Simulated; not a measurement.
# P4W2, r2SCAN: a self-consistent calculation at fixed positions

Program: an electronic-structure code (development build), plane waves with its own PAW datasets. The cell matches entry 1537276 of the Crystallography Open Database, at 1.010 times its volume per atom.

## Input

Lengths are in Å, energies in eV and positions fractional. Keys for the starting density, mixing and convergence are left out.

```yaml
crystal:
  lattice:
    - [0.0, 3.178333, 0.0]
    - [4.263863, -1.589167, 0.0]
    - [-0.59058, 1.589167, -6.527813]
  atoms:
    - { symbol: P, position: [0.138, 0.2519, 0.9759] }
    - { symbol: P, position: [0.862, 0.7481, 0.0241] }
    - { symbol: P, position: [0.5988, 0.8008, 0.6032] }
    - { symbol: P, position: [0.4012, 0.1992, 0.3968] }
    - { symbol: W, position: [0.8418, 0.3901, 0.7065] }
    - { symbol: W, position: [0.1582, 0.6099, 0.2935] }
kpoints:
  mp_grid: { grid: [6, 4, 3], shift: [0.5, 0.0, 0.0] }
magnetization:
  spin_polarized: false
scf:
  occupations: { method: fermi_dirac, width: 0.0387 }
  lower_state_search: "off"
hamiltonian:
  pseudopotentials: { kind: paw }
  xc: r2scan
basis:
  ecutwfc: 500
```

## Result

- Free energy: -23833.5743 eV per cell, -3972.2624 eV per atom (its zero depends on the PAW datasets)
- Energy extrapolated to zero smearing: -23833.5714 eV per cell
- Valence electrons: 48
- k-points at the start of the run: 36
- Spin: not polarised

Electrons near each atom are the smooth valence density's integral over a sphere (radii in Å: P 1.39, W 1.40). The spheres may overlap, only waves up to 11 Å⁻¹ are summed, and the values aren't ionic charges.

| Atom | Electrons |
|---|---|
| P 1 | 5.01 |
| P 2 | 5.01 |
| P 3 | 4.89 |
| P 4 | 4.89 |
| W 5 | 12.77 |
| W 6 | 12.77 |

Long-wave Fourier components of the smooth valence density, as its integral over the cell times exp(-iG·r), in electrons:

| h k l | d, Å | Re | Im |
|---|---|---|---|
| 0 0 1 | 6.528 | -4.97 | 0.00 |
| 0 1 0 | 4.247 | -13.6 | 0.00 |
| 0 1 -1 | 3.716 | -6.50 | 0.00 |
| 0 1 1 | 3.421 | 10.7 | 0.00 |
| 0 0 2 | 3.264 | -8.78 | 0.00 |
| 1 0 0 | 2.922 | 7.29 | 0.00 |
| 1 -1 1 | 2.922 | 7.29 | 0.00 |
| 1 0 1 | 2.883 | -10.1 | 0.00 |
| 1 -1 0 | 2.883 | -10.1 | 0.00 |
| 0 1 -2 | 2.708 | 9.64 | 0.00 |
| 1 0 -1 | 2.494 | 10.9 | 0.00 |
| 1 -1 2 | 2.494 | 10.9 | 0.00 |
| 0 1 2 | 2.482 | 6.50 | 0.00 |
| 1 -1 -1 | 2.422 | 1.83 | 0.00 |

This state isn't known to be the ground state.
